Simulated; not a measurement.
# Ba2Al2Ge2H2, r2SCAN: a self-consistent calculation at fixed positions

Program: an electronic-structure code (development build), plane waves with its own PAW datasets. The cell is strained, with displaced atoms. It was generated, and needn't be a real material.

## Input

Lengths are in Å, energies in eV and positions fractional. Keys for the starting density, mixing and convergence are left out.

```yaml
crystal:
  lattice:
    - [6.573759, 3.919008, 0.078237]
    - [-2.02472, 3.630564, -0.022766]
    - [0.060628, 0.003444, 5.280015]
  atoms:
    - { symbol: Ba, position: [0.996007, 0.997056, 0.003041] }
    - { symbol: Ba, position: [0.496243, 0.499553, 0.005936] }
    - { symbol: Al, position: [0.333458, 0.994315, 0.544415] }
    - { symbol: Al, position: [0.830574, 0.499741, 0.544402] }
    - { symbol: Ge, position: [0.162378, 0.49021, 0.460271] }
    - { symbol: Ge, position: [0.6566, 0.989776, 0.45856] }
    - { symbol: H, position: [0.334584, 0.014563, 0.861832] }
    - { symbol: H, position: [0.83432, 0.50355, 0.860527] }
kpoints:
  mp_grid: { grid: [3, 4, 4], shift: [0.0, 0.5, 0.0] }
magnetization:
  spin_polarized: false
scf:
  occupations: { method: fermi_dirac }
  lower_state_search: "off"
hamiltonian:
  pseudopotentials: { kind: paw }
  xc: r2scan
basis:
  ecutwfc: 500
```

## Result

- Free energy: -21652.4068 eV per cell, -2706.5508 eV per atom (its zero depends on the PAW datasets)
- Energy extrapolated to zero smearing: -21652.4063 eV per cell
- Valence electrons: 56
- k-points at the start of the run: 24
- Spin: not polarised

Electrons near each atom are the smooth valence density's integral over a sphere (radii in Å: Ba 1.40, Al 1.40, Ge 1.40, H 0.66). The spheres may overlap, only waves up to 11 Å⁻¹ are summed, and the values aren't ionic charges.

| Atom | Electrons |
|---|---|
| Ba 1 | 7.37 |
| Ba 2 | 7.37 |
| Al 3 | 2.28 |
| Al 4 | 2.25 |
| Ge 5 | 13.12 |
| Ge 6 | 13.13 |
| H 7 | 0.72 |
| H 8 | 0.72 |

Long-wave Fourier components of the smooth valence density, as its integral over the cell times exp(-iG·r), in electrons:

| h k l | d, Å | Re | Im |
|---|---|---|---|
| 1 0 0 | 7.649 | -0.44 | -0.23 |
| 0 0 1 | 5.279 | -12.6 | -4.20 |
| 1 0 1 | 4.387 | 0.38 | 0.49 |
| 1 0 -1 | 4.303 | 0.31 | -0.01 |
| 0 1 0 | 4.155 | -0.01 | 0.10 |
| 2 0 0 | 3.824 | -1.47 | -16.4 |
| 1 1 0 | 3.696 | -5.36 | 14.8 |
| 1 -1 0 | 3.607 | -3.02 | 15.9 |
| 0 1 -1 | 3.283 | -0.02 | 0.02 |
| 0 1 1 | 3.248 | 0.08 | -0.06 |
| 2 0 1 | 3.128 | 9.61 | 19.0 |
| 2 0 -1 | 3.067 | 21.0 | 16.5 |
| 1 1 1 | 3.028 | 23.3 | -13.1 |
| 1 1 -1 | 3.028 | 12.7 | -16.9 |

This state isn't known to be the ground state.
